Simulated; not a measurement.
# Bi4Fe4O12, PBE +U: a self-consistent calculation at fixed positions

Program: an electronic-structure code (development build), plane waves with its own PAW datasets. The cell matches entry 2102915 of the Crystallography Open Database, at 1.025 times its volume per atom.

## Input

Lengths are in Å, energies in eV and positions fractional. Keys for the starting density, mixing and convergence are left out.

```yaml
crystal:
  lattice:
    - [2.82376982, 1.6303088, 4.68717435]
    - [-5.64753965, 3.2606176, 9.37434871]
    - [0.0, -3.2606176, 4.68717435]
  atoms:
    - { symbol: Bi, position: [0.0, 0.0, 0.0] }
    - { symbol: Bi, position: [0.0, 0.5, 0.0] }
    - { symbol: Bi, position: [0.5, 0.25, 0.5] }
    - { symbol: Bi, position: [0.5, 0.75, 0.5] }
    - { symbol: Fe, position: [0.22153, 0.110765, 0.22153] }
    - { symbol: Fe, position: [0.22153, 0.610765, 0.22153] }
    - { symbol: Fe, position: [0.72153, 0.360765, 0.72153] }
    - { symbol: Fe, position: [0.72153, 0.860765, 0.72153] }
    - { symbol: O, position: [0.40139, 0.261095, 0.93599] }
    - { symbol: O, position: [0.40139, 0.761095, 0.93599] }
    - { symbol: O, position: [0.93599, 0.200695, 0.52219] }
    - { symbol: O, position: [0.93599, 0.700695, 0.52219] }
    - { symbol: O, position: [0.52219, 0.467995, 0.40139] }
    - { symbol: O, position: [0.52219, 0.967995, 0.40139] }
    - { symbol: O, position: [0.43599, 0.011095, 0.90139] }
    - { symbol: O, position: [0.43599, 0.511095, 0.90139] }
    - { symbol: O, position: [0.02219, 0.450695, 0.43599] }
    - { symbol: O, position: [0.02219, 0.950695, 0.43599] }
    - { symbol: O, position: [0.90139, 0.217995, 0.02219] }
    - { symbol: O, position: [0.90139, 0.717995, 0.02219] }
kpoints:
  mp_grid: { grid: [4, 2, 4], shift: [0.5, 0.5, 0.5] }
magnetization:
  spin_polarized: true
scf:
  occupations: { method: cold, width: 0.0347 }
hamiltonian:
  pseudopotentials: { kind: paw }
  xc: pbe
  hubbard:
    projectors: all-electron-ortho-atomic
    sites: [{ species: Fe, l: d, u_eff: 1.82 }]
basis:
  ecutwfc: 420
```

## Result

- Free energy: -74308.6808 eV per cell, -3715.4340 eV per atom (its zero depends on the PAW datasets)
- Energy extrapolated to zero smearing: -74308.6808 eV per cell
- Valence electrons: 196
- k-points at the start of the run: 16 (the crystal's symmetry wasn't imposed)
- Spin: collinear
- Total spin moment of the cell: about 0.0 μB

Electrons near each atom are the smooth valence density's integral over a sphere (radii in Å: Bi 1.40, Fe 1.40, O 0.95). The spheres may overlap, only waves up to 11 Å⁻¹ are summed, and the values aren't ionic charges. The spin moments are the program's own, from other spheres that don't overlap.

| Atom | Electrons | Spin moment, μB |
|---|---|---|
| Bi 1 | 12.60 | 0.00 |
| Bi 2 | 12.60 | 0.00 |
| Bi 3 | 12.60 | 0.00 |
| Bi 4 | 12.60 | 0.00 |
| Fe 5 | 15.72 | -3.69 |
| Fe 6 | 15.72 | -3.69 |
| Fe 7 | 15.72 | 3.69 |
| Fe 8 | 15.72 | 3.69 |
| O 9 | 5.65 | -0.06 |
| O 10 | 5.65 | -0.06 |
| O 11 | 5.65 | -0.06 |
| O 12 | 5.65 | -0.06 |
| O 13 | 5.65 | -0.06 |
| O 14 | 5.65 | -0.06 |
| O 15 | 5.65 | 0.06 |
| O 16 | 5.65 | 0.06 |
| O 17 | 5.65 | 0.06 |
| O 18 | 5.65 | 0.06 |
| O 19 | 5.65 | 0.06 |
| O 20 | 5.65 | 0.06 |

Long-wave Fourier components of the smooth valence density, as its integral over the cell times exp(-iG·r), in electrons:

| h k l | d, Å | Re | Im |
|---|---|---|---|
| 1 2 0 | 4.015 | -20.3 | -31.3 |
| 0 2 1 | 4.015 | -20.3 | -31.3 |
| 1 0 1 | 4.015 | -20.3 | -31.3 |
| 1 2 2 | 2.854 | 53.4 | 16.4 |
| 1 4 1 | 2.854 | 53.4 | 16.4 |
| 2 2 1 | 2.854 | 53.4 | 16.4 |
| 0 2 -1 | 2.824 | 53.4 | 0.00 |
| 1 0 -1 | 2.824 | 53.4 | 0.00 |
| 1 -2 0 | 2.824 | 53.4 | 0.00 |
| 1 4 0 | 2.419 | -16.7 | 13.6 |
| 0 2 2 | 2.419 | -16.7 | 13.6 |
| 2 2 0 | 2.419 | 16.7 | -13.6 |
| 1 0 2 | 2.419 | 16.7 | -13.6 |
| 0 4 1 | 2.419 | 16.7 | -13.6 |

This state isn't known to be the ground state.
